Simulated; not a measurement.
# P2Ir2Ba, PBE with spin-orbit coupling: a self-consistent calculation at fixed positions

Program: an electronic-structure code (development build), plane waves with its own PAW datasets. The cell is strained, with displaced atoms. It was generated, and needn't be a real material.

## Input

Lengths are in Å, energies in eV and positions fractional. Keys for the starting density, mixing and convergence are left out.

```yaml
crystal:
  lattice:
    - [-0.019699, 3.975384, -0.001825]
    - [4.001497, -0.019699, -0.00262]
    - [1.995072, 1.980749, -6.2816]
  atoms:
    - { symbol: P, position: [0.332782, 0.333715, 0.303072] }
    - { symbol: P, position: [0.595503, 0.656461, 0.722548] }
    - { symbol: Ir, position: [0.775191, 0.271456, 0.493254] }
    - { symbol: Ir, position: [0.237058, 0.769564, 0.496728] }
    - { symbol: Ba, position: [0.012586, 0.055808, 0.973012] }
kpoints:
  mp_grid: { grid: [5, 5, 3], shift: [0.5, 0.5, 0.5] }
magnetization:
  noncollinear: true
  spin_orbit: true
scf:
  occupations: { method: fermi_dirac }
hamiltonian:
  pseudopotentials: { kind: paw_fr }
  xc: pbe
basis:
  ecutwfc: 420
```

## Result

- Free energy: -31403.6665 eV per cell, -6280.7333 eV per atom (its zero depends on the PAW datasets)
- Energy extrapolated to zero smearing: -31403.6268 eV per cell
- Valence electrons: 54
- k-points at the start of the run: 38
- Spin: spinor wavefunctions, with every site's spin moment under 0.01 μB

Electrons near each atom are the smooth valence density's integral over a sphere (radii in Å: P 1.39, Ir 1.40, Ba 1.40). The spheres may overlap, only waves up to 11 Å⁻¹ are summed, and the values aren't ionic charges.

| Atom | Electrons |
|---|---|
| P 1 | 5.33 |
| P 2 | 4.88 |
| Ir 3 | 16.27 |
| Ir 4 | 16.28 |
| Ba 5 | 7.42 |

Long-wave Fourier components of the smooth valence density, as its integral over the cell times exp(-iG·r), in electrons:

| h k l | d, Å | Re | Im |
|---|---|---|---|
| 0 0 1 | 6.279 | -24.3 | 0.49 |
| 0 1 1 | 3.814 | 1.02 | -0.70 |
| 0 1 0 | 3.811 | 1.66 | -1.78 |
| 1 0 1 | 3.791 | -0.61 | 0.05 |
| 1 0 0 | 3.789 | 4.25 | -1.30 |
| 0 0 2 | 3.140 | 20.6 | 3.10 |
| 0 1 2 | 2.894 | 6.22 | -0.42 |
| 0 1 -1 | 2.891 | 6.04 | -1.27 |
| 1 0 2 | 2.884 | 7.90 | 1.04 |
| 1 0 -1 | 2.881 | 3.13 | 0.24 |
| 1 -1 0 | 2.834 | -12.6 | -0.25 |
| 1 1 1 | 2.806 | -12.4 | 2.34 |
| 1 -1 -1 | 2.583 | 19.1 | 1.21 |
| 1 -1 1 | 2.583 | 17.9 | 2.94 |

This state isn't known to be the ground state.
